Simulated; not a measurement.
# Pd2Ge, PBE with spin-orbit coupling: a self-consistent calculation at fixed positions

Program: an electronic-structure code (development build), plane waves with its own PAW datasets. The cell is a known structure type with other elements put in, at an estimated volume. It was generated, and needn't be a real material.

## Input

Lengths are in Å, energies in eV and positions fractional. Keys for the starting density, mixing and convergence are left out.

```yaml
crystal:
  lattice:
    - [0.0, 3.909029, 0.0]
    - [3.909029, 0.0, 0.0]
    - [1.954515, 1.954515, -2.95207]
  atoms:
    - { symbol: Pd, position: [0.75, 0.25, 0.5] }
    - { symbol: Pd, position: [0.25, 0.75, 0.5] }
    - { symbol: Ge, position: [0.0, 0.0, 0.0] }
kpoints:
  mp_grid: { grid: [6, 6, 6], shift: [0.0, 0.0, 0.0] }
magnetization:
  noncollinear: true
  spin_orbit: true
scf:
  occupations: { method: fermi_dirac }
hamiltonian:
  pseudopotentials: { kind: paw_fr }
  xc: pbe
basis:
  ecutwfc: 420
```

## Result

- Free energy: -18245.9051 eV per cell, -6081.9684 eV per atom (its zero depends on the PAW datasets)
- Energy extrapolated to zero smearing: -18245.8808 eV per cell
- Valence electrons: 50
- k-points at the start of the run: 216 (the crystal's symmetry wasn't imposed)
- Spin: spinor wavefunctions, with every site's spin moment under 0.01 μB

Electrons near each atom are the smooth valence density's integral over a sphere (radii in Å: Pd 1.40, Ge 1.40). The spheres may overlap, only waves up to 11 Å⁻¹ are summed, and the values aren't ionic charges.

| Atom | Electrons |
|---|---|
| Pd 1 | 17.60 |
| Pd 2 | 17.60 |
| Ge 3 | 13.64 |

Long-wave Fourier components of the smooth valence density, as the integral over the cell of the density times exp(-iG·r), in electrons:

| h k l | d, Å | Re | Im |
|---|---|---|---|
| 0 1 1 | 3.259 | 10.1 | 0.00 |
| 1 0 1 | 3.259 | 10.1 | 0.00 |
| 0 1 0 | 3.259 | 10.1 | 0.00 |
| 1 0 0 | 3.259 | 10.1 | 0.00 |
| 0 0 1 | 2.952 | -13.4 | 0.00 |
| 1 -1 0 | 2.764 | -12.5 | 0.00 |
| 1 1 1 | 2.764 | -12.5 | 0.00 |
| 1 1 2 | 2.018 | 22.3 | 0.00 |
| 1 -1 1 | 2.018 | 22.3 | 0.00 |
| 1 -1 -1 | 2.018 | 22.3 | 0.00 |
| 1 1 0 | 2.018 | 22.3 | 0.00 |
| 0 2 1 | 1.954 | 21.4 | 0.00 |
| 2 0 1 | 1.954 | 21.4 | 0.00 |
| 0 1 2 | 1.758 | 6.45 | 0.00 |

This state isn't known to be the ground state.
